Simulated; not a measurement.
# Pt6Si2K6, a composed functional: a self-consistent calculation at fixed positions

Program: an electronic-structure code (development build), plane waves with its own PAW datasets. The cell is a known structure type with other elements put in, at an estimated volume. It was generated, and needn't be a real material.

## Input

Lengths are in Å, energies in eV and positions fractional. Keys for the starting density, mixing and convergence are left out.

```yaml
crystal:
  lattice:
    - [4.473552, 6.313122, 0.0]
    - [4.473552, -6.313122, 0.0]
    - [3.789838, 0.0, -7.330118]
  atoms:
    - { symbol: Pt, position: [0.6384, 0.6384, 0.1225] }
    - { symbol: Pt, position: [0.3616, 0.3616, 0.8775] }
    - { symbol: Si, position: [0.8923, 0.8923, 0.1395] }
    - { symbol: Si, position: [0.1077, 0.1077, 0.8605] }
    - { symbol: K, position: [0.5, 0.0, 0.0] }
    - { symbol: K, position: [0.0, 0.5, 0.0] }
    - { symbol: K, position: [0.7896, 0.7896, 0.6775] }
    - { symbol: K, position: [0.2104, 0.2104, 0.3225] }
    - { symbol: K, position: [0.3405, 0.6595, 0.5] }
    - { symbol: K, position: [0.6595, 0.3405, 0.5] }
    - { symbol: Pt, position: [0.0527, 0.7521, 0.2965] }
    - { symbol: Pt, position: [0.2479, 0.9473, 0.7035] }
    - { symbol: Pt, position: [0.9473, 0.2479, 0.7035] }
    - { symbol: Pt, position: [0.7521, 0.0527, 0.2965] }
kpoints:
  mp_grid: { grid: [3, 3, 3], shift: [0.0, 0.0, 0.5] }
magnetization:
  spin_polarized: false
scf:
  occupations: { method: cold, width: 0.0968 }
  lower_state_search: "off"
hamiltonian:
  pseudopotentials: { kind: paw }
  xc: { exchange: { rpw86: 0.14, rpbe: 0.86 }, correlation: lda }
basis:
  ecutwfc: 420
```

## Result

- Free energy: -86525.2793 eV per cell, -6180.3771 eV per atom (its zero depends on the PAW datasets)
- Energy extrapolated to zero smearing: -86525.2793 eV per cell
- Valence electrons: 170
- k-points at the start of the run: 10
- Spin: not polarised

Electrons near each atom are the smooth valence density's integral over a sphere (radii in Å: Pt 1.40, Si 1.40, K 1.40). The spheres may overlap, only waves up to 11 Å⁻¹ are summed, and the values aren't ionic charges.

| Atom | Electrons |
|---|---|
| Pt 1 | 16.99 |
| Pt 2 | 16.99 |
| Si 3 | 3.88 |
| Si 4 | 3.88 |
| K 5 | 7.88 |
| K 6 | 7.88 |
| K 7 | 7.86 |
| K 8 | 7.86 |
| K 9 | 7.88 |
| K 10 | 7.88 |
| Pt 11 | 17.01 |
| Pt 12 | 17.01 |
| Pt 13 | 17.01 |
| Pt 14 | 17.01 |

Long-wave Fourier components of the smooth valence density, as its integral over the cell times exp(-iG·r), in electrons:

| h k l | d, Å | Re | Im |
|---|---|---|---|
| 0 0 1 | 7.330 | 1.97 | 0.00 |
| 0 1 0 | 6.726 | 10.7 | 0.00 |
| 1 0 0 | 6.726 | 10.7 | 0.00 |
| 0 1 1 | 6.331 | 13.4 | 0.00 |
| 1 0 1 | 6.331 | 13.4 | 0.00 |
| 1 -1 0 | 6.313 | 11.7 | 0.00 |
| 1 -1 1 | 4.784 | 15.4 | 0.00 |
| 1 -1 -1 | 4.784 | 15.4 | 0.00 |
| 1 1 1 | 4.454 | -0.30 | 0.00 |
| 0 1 -1 | 4.208 | -36.8 | 0.00 |
| 1 0 -1 | 4.208 | -36.8 | 0.00 |
| 1 1 0 | 3.974 | 3.41 | 0.00 |
| 0 1 2 | 3.922 | -8.79 | 0.00 |
| 1 0 2 | 3.922 | -8.79 | 0.00 |

This state isn't known to be the ground state.
